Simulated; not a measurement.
# Cr2F6, r2SCAN +U: a self-consistent calculation at fixed positions

Program: an electronic-structure code (development build), plane waves with its own PAW datasets. The cell is a known structure type with other elements put in, at an estimated volume. It was generated, and needn't be a real material.

## Input

Lengths are in Å, energies in eV and positions fractional. Keys for the starting density, mixing and convergence are left out.

```yaml
crystal:
  lattice:
    - [0.0, 3.89888935, 3.89888935]
    - [3.89888935, 0.0, 3.89888935]
    - [3.89888935, 3.89888935, 0.0]
  atoms:
    - { symbol: Cr, position: [0.0, 0.0, 0.0], spin: 3.0 }
    - { symbol: Cr, position: [0.5, 0.5, 0.5], spin: -3.0 }
    - { symbol: F, position: [0.75, 0.25, 0.25] }
    - { symbol: F, position: [0.25, 0.75, 0.75] }
    - { symbol: F, position: [0.25, 0.75, 0.25] }
    - { symbol: F, position: [0.75, 0.25, 0.75] }
    - { symbol: F, position: [0.25, 0.25, 0.75] }
    - { symbol: F, position: [0.75, 0.75, 0.25] }
kpoints:
  mp_grid: { grid: [4, 4, 4], shift: [0.0, 0.0, 0.0] }
magnetization:
  spin_polarized: true
scf:
  occupations: { method: fermi_dirac }
hamiltonian:
  pseudopotentials: { kind: paw }
  xc: r2scan
  hubbard:
    projectors: all-electron-ortho-atomic
    sites: [{ species: Cr, l: d, u_eff: 6.75 }]
basis:
  ecutwfc: 500
```

## Result

- Free energy: -11624.7659 eV per cell, -1453.0957 eV per atom (its zero depends on the PAW datasets)
- Energy extrapolated to zero smearing: -11624.7659 eV per cell
- Valence electrons: 70
- k-points at the start of the run: 8
- Spin: collinear
- Total spin moment of the cell: about 0.0 μB

Electrons near each atom are the smooth valence density's integral over a sphere (radii in Å: Cr 1.40, F 0.96). The spheres may overlap, only waves up to 11 Å⁻¹ are summed, and the values aren't ionic charges. The spin moments are the program's own, from other spheres that don't overlap.

| Atom | Electrons | Spin moment, μB |
|---|---|---|
| Cr 1 | 13.62 | 2.49 |
| Cr 2 | 13.62 | -2.49 |
| F 3 | 6.80 | 0.00 |
| F 4 | 6.80 | 0.00 |
| F 5 | 6.80 | 0.00 |
| F 6 | 6.80 | 0.00 |
| F 7 | 6.80 | 0.00 |
| F 8 | 6.80 | 0.00 |

Long-wave Fourier components of the smooth valence density, as the integral over the cell of the density times exp(-iG·r), in electrons:

| h k l | d, Å | Re | Im |
|---|---|---|---|
| 1 1 0 | 3.899 | 32.9 | 0.00 |
| 0 1 1 | 3.899 | 32.9 | 0.00 |
| 1 0 1 | 3.899 | 32.9 | 0.00 |
| 0 1 -1 | 2.757 | 6.60 | 0.00 |
| 1 0 -1 | 2.757 | 6.60 | 0.00 |
| 1 2 1 | 2.757 | 6.60 | 0.00 |
| 1 -1 0 | 2.757 | 6.60 | 0.00 |
| 2 1 1 | 2.757 | 6.60 | 0.00 |
| 1 1 2 | 2.757 | 6.60 | 0.00 |
| 0 2 0 | 2.251 | -12.3 | 0.00 |
| 2 0 0 | 2.251 | -12.3 | 0.00 |
| 2 2 2 | 2.251 | -12.3 | 0.00 |
| 0 0 2 | 2.251 | -12.3 | 0.00 |
| 2 2 0 | 1.949 | 36.2 | 0.00 |

This state isn't known to be the ground state.
